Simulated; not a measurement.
# CSCl4, a composed functional: a self-consistent calculation at fixed positions

Program: an electronic-structure code (development build), plane waves with its own PAW datasets. The cell is a known structure type with other elements put in, then strained and with its atoms displaced. It was generated, and needn't be a real material.

## Input

Lengths are in Å, energies in eV and positions fractional. Keys for the starting density, mixing and convergence are left out.

```yaml
crystal:
  lattice:
    - [0.027299, -0.041472, 3.933904]
    - [4.387071, -4.472364, 2.03994]
    - [4.22322, 4.335811, -1.981994]
  atoms:
    - { symbol: C, position: [0.016149, 0.024994, 0.990062] }
    - { symbol: S, position: [0.514023, 0.981945, 0.985763] }
    - { symbol: Cl, position: [0.319542, 0.804829, 0.32688] }
    - { symbol: Cl, position: [0.165408, 0.674321, 0.832298] }
    - { symbol: Cl, position: [0.86015, 0.190329, 0.691606] }
    - { symbol: Cl, position: [0.023249, 0.318762, 0.1939] }
kpoints:
  mp_grid: { grid: [5, 3, 3], shift: [0.0, 0.5, 0.0] }
magnetization:
  spin_polarized: false
scf:
  occupations: { method: cold, width: 0.2592 }
  lower_state_search: "off"
hamiltonian:
  pseudopotentials: { kind: paw }
  xc: { exchange: { b88: 0.44, slater: 0.56 }, correlation: vwn5 }
basis:
  ecutwfc: 420
```

## Result

- Free energy: -5413.4327 eV per cell, -902.2388 eV per atom (its zero depends on the PAW datasets)
- Energy extrapolated to zero smearing: -5413.4236 eV per cell
- Valence electrons: 38
- k-points at the start of the run: 23
- Spin: not polarised

Electrons near each atom are the smooth valence density's integral over a sphere (radii in Å: C 1.06, S 1.32, Cl 1.28). The spheres may overlap, only waves up to 11 Å⁻¹ are summed, and the values aren't ionic charges.

| Atom | Electrons |
|---|---|
| C 1 | 3.41 |
| S 2 | 5.09 |
| Cl 3 | 5.95 |
| Cl 4 | 5.97 |
| Cl 5 | 6.03 |
| Cl 6 | 6.02 |

Long-wave Fourier components of the smooth valence density, as its integral over the cell times exp(-iG·r), in electrons:

| h k l | d, Å | Re | Im |
|---|---|---|---|
| 0 1 0 | 6.238 | 7.00 | 0.02 |
| 0 0 1 | 6.046 | 8.06 | 0.42 |
| 0 1 -1 | 4.381 | 2.86 | -0.62 |
| 0 1 1 | 4.303 | 3.51 | 0.78 |
| 1 1 -1 | 3.616 | 4.68 | -3.49 |
| 1 1 0 | 3.595 | 6.32 | -5.09 |
| 1 0 0 | 3.561 | 6.65 | -4.86 |
| 1 0 -1 | 3.559 | 5.67 | -3.27 |
| 0 2 0 | 3.119 | -5.26 | -0.41 |
| 0 0 2 | 3.023 | -4.40 | 1.94 |
| 1 2 -1 | 2.823 | -10.2 | 3.95 |
| 1 2 0 | 2.803 | -2.21 | 0.09 |
| 0 2 -1 | 2.792 | -3.79 | -1.26 |
| 1 1 -2 | 2.770 | -0.62 | -0.13 |

This state isn't known to be the ground state.
